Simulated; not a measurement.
# O2Pt, Hartree-Fock: a self-consistent calculation at fixed positions

Program: an electronic-structure code (development build), plane waves with its own PAW datasets. The cell matches entry 1537410 of the Crystallography Open Database, at 1.000 times its volume per atom.

## Input

Lengths are in Å, energies in eV and positions fractional. Keys for the starting density, mixing and convergence are left out.

```yaml
crystal:
  lattice:
    - [3.100293, 0.0, 0.0]
    - [-1.550147, 2.684934, 0.0]
    - [0.0, 0.0, 4.161393]
  atoms:
    - { symbol: O, position: [0.3333, 0.6667, 0.25] }
    - { symbol: O, position: [0.6667, 0.3333, 0.75] }
    - { symbol: Pt, position: [0.0, 0.0, 0.0] }
kpoints:
  mp_grid: { grid: [4, 4, 3], shift: [0, 0, 0] }
magnetization:
  spin_polarized: false
scf:
  occupations: { method: gaussian, width: 0.0193 }
hamiltonian:
  pseudopotentials: { kind: paw }
  xc: hf
basis:
  ecutwfc: 420
```

## Result

The hybrid ran on the mesh above. Its free energy and density were then corrected to a 7×7×4 mesh, by adding the change that a PBE run showed between the two meshes.

- Free energy: -13505.4412 eV per cell, -4501.8137 eV per atom (its zero depends on the PAW datasets)
- Valence electrons: 30
- k-points at the start of the run: 17
- Spin: not polarised

Electrons near each atom are the smooth valence density's integral over a sphere (radii in Å: O 0.95, Pt 1.40). The spheres may overlap, only waves up to 11 Å⁻¹ are summed, and the values aren't ionic charges.

| Atom | Electrons |
|---|---|
| O 1 | 5.76 |
| O 2 | 5.76 |
| Pt 3 | 17.01 |

Long-wave Fourier components of the smooth valence density, as its integral over the cell times exp(-iG·r), in electrons:

| h k l | d, Å | Re | Im |
|---|---|---|---|
| 0 0 1 | 4.161 | 13.1 | 0.00 |
| 0 1 0 | 2.685 | 5.33 | 0.00 |
| 1 0 0 | 2.685 | 5.33 | 0.00 |
| 1 -1 0 | 2.685 | 5.33 | 0.00 |
| 0 1 1 | 2.256 | 13.8 | 0.00 |
| 0 1 -1 | 2.256 | 1.62 | 0.00 |
| 1 0 1 | 2.256 | 1.62 | 0.00 |
| 1 0 -1 | 2.256 | 13.8 | 0.00 |
| 1 -1 1 | 2.256 | 13.8 | 0.00 |
| 1 -1 -1 | 2.256 | 1.62 | 0.00 |
| 0 0 2 | 2.081 | 0.57 | 0.00 |
| 0 1 2 | 1.645 | 6.28 | 0.00 |
| 0 1 -2 | 1.645 | 6.41 | 0.00 |
| 1 0 2 | 1.645 | 6.41 | 0.00 |

This state isn't known to be the ground state.
